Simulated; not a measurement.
# Mg2Br4Lu2Ga6, r2SCAN: a self-consistent calculation at fixed positions

Program: an electronic-structure code (development build), plane waves with its own PAW datasets. The cell is a stack of two films. It was generated, and needn't be a real material.

## Input

Lengths are in Å, energies in eV and positions fractional. Keys for the starting density, mixing and convergence are left out.

```yaml
crystal:
  lattice:
    - [6.072289, 0.103451, 0.067008]
    - [-0.067904, -3.964069, -0.026048]
    - [0.148039, 0.087674, 13.123486]
  atoms:
    - { symbol: Mg, position: [0.729169, 0.607562, 0.202028] }
    - { symbol: Mg, position: [0.743695, 0.098608, 0.443706] }
    - { symbol: Br, position: [0.963393, 0.618148, 0.032459] }
    - { symbol: Br, position: [0.976336, 0.119583, 0.280805] }
    - { symbol: Br, position: [0.483694, 0.102295, 0.121222] }
    - { symbol: Br, position: [0.48235, 0.626525, 0.35955] }
    - { symbol: Lu, position: [0.510389, 0.821821, 0.578431] }
    - { symbol: Lu, position: [0.005237, 0.835104, 0.785092] }
    - { symbol: Ga, position: [0.258615, 0.321503, 0.685073] }
    - { symbol: Ga, position: [0.755968, 0.335796, 0.913053] }
    - { symbol: Ga, position: [0.760703, 0.320906, 0.686243] }
    - { symbol: Ga, position: [0.264374, 0.317521, 0.901505] }
    - { symbol: Ga, position: [0.012909, 0.790678, 0.573495] }
    - { symbol: Ga, position: [0.524495, 0.791998, 0.796879] }
kpoints:
  mp_grid: { grid: [3, 5, 2], shift: [0.5, 0.0, 0.0] }
magnetization:
  spin_polarized: false
scf:
  occupations: { method: fermi_dirac }
  lower_state_search: "off"
hamiltonian:
  pseudopotentials: { kind: paw }
  xc: r2scan
basis:
  ecutwfc: 500
```

## Result

- Free energy: -67260.8454 eV per cell, -4804.3461 eV per atom (its zero depends on the PAW datasets)
- Energy extrapolated to zero smearing: -67260.7687 eV per cell
- Valence electrons: 176
- k-points at the start of the run: 16
- Spin: not polarised

Electrons near each atom are the smooth valence density's integral over a sphere (radii in Å: Mg 1.40, Br 1.40, Lu 1.40, Ga 1.40). The spheres may overlap, only waves up to 11 Å⁻¹ are summed, and the values aren't ionic charges.

| Atom | Electrons |
|---|---|
| Mg 1 | 8.90 |
| Mg 2 | 9.09 |
| Br 3 | 6.24 |
| Br 4 | 6.18 |
| Br 5 | 6.14 |
| Br 6 | 6.17 |
| Lu 7 | 23.00 |
| Lu 8 | 23.04 |
| Ga 9 | 12.14 |
| Ga 10 | 12.03 |
| Ga 11 | 12.13 |
| Ga 12 | 11.85 |
| Ga 13 | 11.99 |
| Ga 14 | 12.00 |

Long-wave Fourier components of the smooth valence density, as its integral over the cell times exp(-iG·r), in electrons:

| h k l | d, Å | Re | Im |
|---|---|---|---|
| 0 0 1 | 13.120 | -13.0 | 60.1 |
| 0 0 2 | 6.560 | -19.3 | -7.21 |
| 1 0 0 | 6.069 | -1.94 | 20.1 |
| 1 0 1 | 5.555 | 24.1 | 3.70 |
| 1 0 -1 | 5.462 | 2.68 | -11.9 |
| 1 0 2 | 4.504 | -14.0 | 12.2 |
| 1 0 -2 | 4.407 | -13.3 | -10.4 |
| 0 0 3 | 4.373 | -11.5 | 14.8 |
| 0 1 0 | 3.962 | 6.44 | 18.4 |
| 0 1 -1 | 3.806 | -8.02 | -25.5 |
| 0 1 1 | 3.780 | -28.1 | -14.9 |
| 1 0 3 | 3.586 | 2.58 | -20.7 |
| 1 0 -3 | 3.512 | -0.10 | 5.64 |
| 0 1 -2 | 3.411 | -12.3 | -3.78 |

This state isn't known to be the ground state.
